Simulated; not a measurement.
# Hg2As4O12, PBE: a self-consistent calculation at fixed positions

Program: an electronic-structure code (development build), plane waves with its own PAW datasets. The cell is a slab in vacuum. It was generated, and needn't be a real material.

## Input

Lengths are in Å, energies in eV and positions fractional. Keys for the starting density, mixing and convergence are left out.

```yaml
crystal:
  lattice:
    - [5.142002, 0.0, 0.0]
    - [-0.007614, 5.143143, 0.0]
    - [0.0, 0.0, 23.20301404]
  atoms:
    - { symbol: Hg, position: [0.99172, 0.910799, 0.35021874] }
    - { symbol: Hg, position: [0.929504, 0.490648, 0.52975632] }
    - { symbol: As, position: [0.440491, 0.976932, 0.46862867] }
    - { symbol: As, position: [0.389986, 0.538748, 0.65433612] }
    - { symbol: As, position: [0.490083, 0.421467, 0.41121803] }
    - { symbol: As, position: [0.425484, 0.999189, 0.58475378] }
    - { symbol: O, position: [0.295083, 0.313052, 0.34566388] }
    - { symbol: O, position: [0.224843, 0.875384, 0.52615911] }
    - { symbol: O, position: [0.249272, 0.766198, 0.4120092] }
    - { symbol: O, position: [0.146722, 0.30246, 0.59207578] }
    - { symbol: O, position: [0.196332, 0.267586, 0.46074811] }
    - { symbol: O, position: [0.181111, 0.830586, 0.63798609] }
    - { symbol: O, position: [0.643874, 0.640503, 0.46054895] }
    - { symbol: O, position: [0.567385, 0.222179, 0.64344336] }
    - { symbol: O, position: [0.702154, 0.540686, 0.34763597] }
    - { symbol: O, position: [0.65057, 0.110004, 0.53482618] }
    - { symbol: O, position: [0.658262, 0.123825, 0.41333481] }
    - { symbol: O, position: [0.615812, 0.660035, 0.5953906] }
kpoints:
  mp_grid: { grid: [4, 4, 1], shift: [0.0, 0.0, 0.0] }
magnetization:
  spin_polarized: false
scf:
  occupations: { method: fermi_dirac }
hamiltonian:
  pseudopotentials: { kind: paw }
  xc: pbe
basis:
  ecutwfc: 420
efield:
  axis: 3
  dipole_correction: true
```

## Result

- Free energy: -53840.1348 eV per cell, -2991.1186 eV per atom (its zero depends on the PAW datasets)
- Energy extrapolated to zero smearing: -53839.9792 eV per cell
- Valence electrons: 172
- k-points at the start of the run: 10
- Spin: not polarised

Electrons near each atom are the smooth valence density's integral over a sphere (radii in Å: Hg 1.40, As 1.40, O 0.95). The spheres may overlap, only waves up to 11 Å⁻¹ are summed, and the values aren't ionic charges.

| Atom | Electrons |
|---|---|
| Hg 1 | 18.34 |
| Hg 2 | 18.47 |
| As 3 | 15.25 |
| As 4 | 14.47 |
| As 5 | 15.47 |
| As 6 | 15.47 |
| O 7 | 5.42 |
| O 8 | 5.76 |
| O 9 | 5.62 |
| O 10 | 5.53 |
| O 11 | 5.57 |
| O 12 | 5.59 |
| O 13 | 5.70 |
| O 14 | 5.62 |
| O 15 | 5.43 |
| O 16 | 5.74 |
| O 17 | 5.76 |
| O 18 | 5.62 |

Long-wave Fourier components of the smooth valence density, as its integral over the cell times exp(-iG·r), in electrons:

| h k l | d, Å | Re | Im |
|---|---|---|---|
| 0 0 1 | 23.203 | -137 | -4.12 |
| 0 0 2 | 11.601 | 58.2 | 3.94 |
| 0 0 3 | 7.734 | 12.1 | 0.48 |
| 0 0 4 | 5.801 | -35.8 | -4.88 |
| 0 1 0 | 5.143 | -0.94 | 2.67 |
| 1 0 0 | 5.142 | -26.7 | -17.2 |
| 0 1 1 | 5.021 | -0.09 | -8.44 |
| 0 1 -1 | 5.021 | -1.06 | 7.51 |
| 1 0 1 | 5.020 | 31.5 | -1.85 |
| 1 0 -1 | 5.020 | 13.7 | 25.8 |
| 0 1 2 | 4.702 | 3.36 | 3.24 |
| 0 1 -2 | 4.702 | 3.27 | -11.0 |
| 1 0 2 | 4.701 | -21.7 | 10.8 |
| 1 0 -2 | 4.701 | -2.13 | -11.4 |

This state isn't known to be the ground state.
